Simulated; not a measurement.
# F6SnCu, r2SCAN with spin-orbit coupling: a self-consistent calculation at fixed positions

Program: an electronic-structure code (development build), plane waves with its own PAW datasets. The cell is strained, with displaced atoms. It was generated, and needn't be a real material.

## Input

Lengths are in Å, energies in eV and positions fractional. Keys for the starting density, mixing and convergence are left out.

```yaml
crystal:
  lattice:
    - [2.968055, 1.538865, 4.255907]
    - [-2.264619, 4.49246, 0.085415]
    - [-2.536975, 1.538281, 4.30817]
  atoms:
    - { symbol: F, position: [0.751828, 0.247042, 0.126071] }
    - { symbol: F, position: [0.244871, 0.75275, 0.88564] }
    - { symbol: F, position: [0.740412, 0.608154, 0.529574] }
    - { symbol: F, position: [0.264251, 0.391884, 0.471953] }
    - { symbol: Sn, position: [0.502054, 0.494137, 0.00238] }
    - { symbol: Cu, position: [0.007473, 0.001798, 0.998965] }
    - { symbol: F, position: [0.249764, 0.132524, 0.115008] }
    - { symbol: F, position: [0.744347, 0.856515, 0.897713] }
kpoints:
  mp_grid: { grid: [4, 4, 5], shift: [0.5, 0.5, 0.0] }
magnetization:
  noncollinear: true
  spin_orbit: true
scf:
  occupations: { method: fermi_dirac, width: 0.0217 }
hamiltonian:
  pseudopotentials: { kind: paw_fr }
  xc: r2scan
basis:
  ecutwfc: 500
```

## Result

- Free energy: -17517.0718 eV per cell, -2189.6340 eV per atom (its zero depends on the PAW datasets)
- Energy extrapolated to zero smearing: -17517.0641 eV per cell
- Valence electrons: 75
- k-points at the start of the run: 40
- Spin: spinor wavefunctions, with every site's spin moment under 0.01 μB

Electrons near each atom are the smooth valence density's integral over a sphere (radii in Å: F 0.96, Sn 1.40, Cu 1.40). The spheres may overlap, only waves up to 11 Å⁻¹ are summed, and the values aren't ionic charges.

| Atom | Electrons |
|---|---|
| F 1 | 6.79 |
| F 2 | 6.78 |
| F 3 | 6.77 |
| F 4 | 6.77 |
| Sn 5 | 13.02 |
| Cu 6 | 18.83 |
| F 7 | 6.79 |
| F 8 | 6.78 |

Long-wave Fourier components of the smooth valence density, as its integral over the cell times exp(-iG·r), in electrons:

| h k l | d, Å | Re | Im |
|---|---|---|---|
| 1 0 0 | 4.609 | 5.19 | -0.62 |
| 1 0 1 | 4.262 | 5.53 | -0.40 |
| 0 1 1 | 4.231 | 6.25 | -0.02 |
| 0 1 0 | 4.207 | 4.73 | -0.26 |
| 0 0 1 | 3.872 | 31.4 | -0.68 |
| 1 1 1 | 3.717 | 29.9 | -1.27 |
| 1 -1 0 | 3.641 | 29.7 | -1.38 |
| 1 1 0 | 2.755 | 17.7 | -0.86 |
| 1 -1 -1 | 2.737 | 15.3 | -0.88 |
| 2 0 1 | 2.696 | 16.3 | -1.72 |
| 1 1 2 | 2.613 | 5.00 | -0.28 |
| 1 -1 1 | 2.575 | 9.69 | -0.65 |
| 0 2 1 | 2.515 | 5.11 | 0.24 |
| 1 0 -1 | 2.408 | 8.20 | -0.69 |

A later search on this cell and these settings reached a lower state, so the state above isn't the ground state.
